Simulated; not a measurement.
# Cd6P6S18, PBE: a self-consistent calculation at fixed positions

Program: an electronic-structure code (development build), plane waves with its own PAW datasets. The cell is a slab in vacuum. It was generated, and needn't be a real material.

## Input

Lengths are in Å, energies in eV and positions fractional. Keys for the starting density, mixing and convergence are left out.

```yaml
crystal:
  lattice:
    - [7.380563, 0.0, 0.0]
    - [2.572959, -5.647969, 0.0]
    - [0.0, 0.0, 26.437591]
  atoms:
    - { symbol: Cd, position: [0.808357, 0.341391, 0.161601] }
    - { symbol: Cd, position: [0.582108, 0.960552, 0.355998] }
    - { symbol: Cd, position: [0.363055, 0.555254, 0.552066] }
    - { symbol: Cd, position: [0.975202, 0.263263, 0.032369] }
    - { symbol: Cd, position: [0.758074, 0.872073, 0.22832] }
    - { symbol: Cd, position: [0.542963, 0.471923, 0.42327] }
    - { symbol: P, position: [0.042985, 0.713873, 0.107084] }
    - { symbol: P, position: [0.831109, 0.330045, 0.3038] }
    - { symbol: P, position: [0.612273, 0.936944, 0.497466] }
    - { symbol: P, position: [0.733373, 0.886214, 0.088029] }
    - { symbol: P, position: [0.511957, 0.490748, 0.279547] }
    - { symbol: P, position: [0.292831, 0.101654, 0.475043] }
    - { symbol: S, position: [0.196918, 0.795499, 0.051771] }
    - { symbol: S, position: [0.986981, 0.400718, 0.248593] }
    - { symbol: S, position: [0.767644, 0.013808, 0.441475] }
    - { symbol: S, position: [0.129563, 0.372655, 0.117459] }
    - { symbol: S, position: [0.909456, 0.98086, 0.310866] }
    - { symbol: S, position: [0.692497, 0.578931, 0.505917] }
    - { symbol: S, position: [0.062944, 0.886479, 0.175215] }
    - { symbol: S, position: [0.845671, 0.483657, 0.36978] }
    - { symbol: S, position: [0.616984, 0.106022, 0.563828] }
    - { symbol: S, position: [0.580157, 0.804648, 0.144988] }
    - { symbol: S, position: [0.361259, 0.413337, 0.338171] }
    - { symbol: S, position: [0.137881, 0.024302, 0.530927] }
    - { symbol: S, position: [0.653598, 0.236644, 0.079039] }
    - { symbol: S, position: [0.427293, 0.849895, 0.275407] }
    - { symbol: S, position: [0.214383, 0.449653, 0.469998] }
    - { symbol: S, position: [0.718825, 0.72798, 0.021477] }
    - { symbol: S, position: [0.495197, 0.333281, 0.213913] }
    - { symbol: S, position: [0.275058, 0.942047, 0.409397] }
kpoints:
  mp_grid: { grid: [3, 3, 1], shift: [0.5, 0.5, 0.0] }
magnetization:
  spin_polarized: false
scf:
  occupations: { method: fermi_dirac, width: 0.1132 }
  lower_state_search: "off"
hamiltonian:
  pseudopotentials: { kind: paw }
  xc: pbe
basis:
  ecutwfc: 420
```

## Result

- Free energy: -70307.6351 eV per cell, -2343.5878 eV per atom (its zero depends on the PAW datasets)
- Energy extrapolated to zero smearing: -70307.6291 eV per cell
- Valence electrons: 258
- k-points at the start of the run: 5
- Spin: not polarised

Electrons near each atom are the smooth valence density's integral over a sphere (radii in Å: Cd 1.40, P 1.39, S 1.32). The spheres may overlap, only waves up to 11 Å⁻¹ are summed, and the values aren't ionic charges.

| Atom | Electrons |
|---|---|
| Cd 1 | 18.67 |
| Cd 2 | 18.67 |
| Cd 3 | 18.56 |
| Cd 4 | 18.53 |
| Cd 5 | 18.66 |
| Cd 6 | 18.67 |
| P 7 | 5.56 |
| P 8 | 5.60 |
| P 9 | 5.41 |
| P 10 | 5.54 |
| P 11 | 5.42 |
| P 12 | 5.56 |
| S 13 | 5.36 |
| S 14 | 5.44 |
| S 15 | 5.42 |
| S 16 | 5.50 |
| S 17 | 5.47 |
| S 18 | 5.39 |
| S 19 | 5.35 |
| S 20 | 5.46 |
| S 21 | 5.37 |
| S 22 | 5.40 |
| S 23 | 5.40 |
| S 24 | 5.36 |
| S 25 | 5.44 |
| S 26 | 5.41 |
| S 27 | 5.47 |
| S 28 | 5.38 |
| S 29 | 5.44 |
| S 30 | 5.43 |

Long-wave Fourier components of the smooth valence density, as its integral over the cell times exp(-iG·r), in electrons:

| h k l | d, Å | Re | Im |
|---|---|---|---|
| 0 0 1 | 26.438 | -35.5 | -130 |
| 0 0 2 | 13.219 | 29.3 | -17.1 |
| 0 0 3 | 8.812 | -20.9 | -20.1 |
| 1 0 0 | 6.716 | -23.1 | 45.0 |
| 0 0 4 | 6.609 | 10.7 | -18.6 |
| 1 0 1 | 6.510 | 110 | 25.3 |
| 1 0 -1 | 6.510 | 15.4 | 15.5 |
| 1 0 2 | 5.988 | -2.00 | -64.0 |
| 1 0 -2 | 5.988 | -7.59 | 5.71 |
| 0 1 0 | 5.648 | -8.09 | -8.73 |
| 1 1 0 | 5.620 | 12.7 | -5.30 |
| 0 1 1 | 5.523 | 5.43 | -22.2 |
| 0 1 -1 | 5.523 | 11.1 | -5.56 |
| 1 1 1 | 5.497 | -14.8 | -15.9 |

This state isn't known to be the ground state.
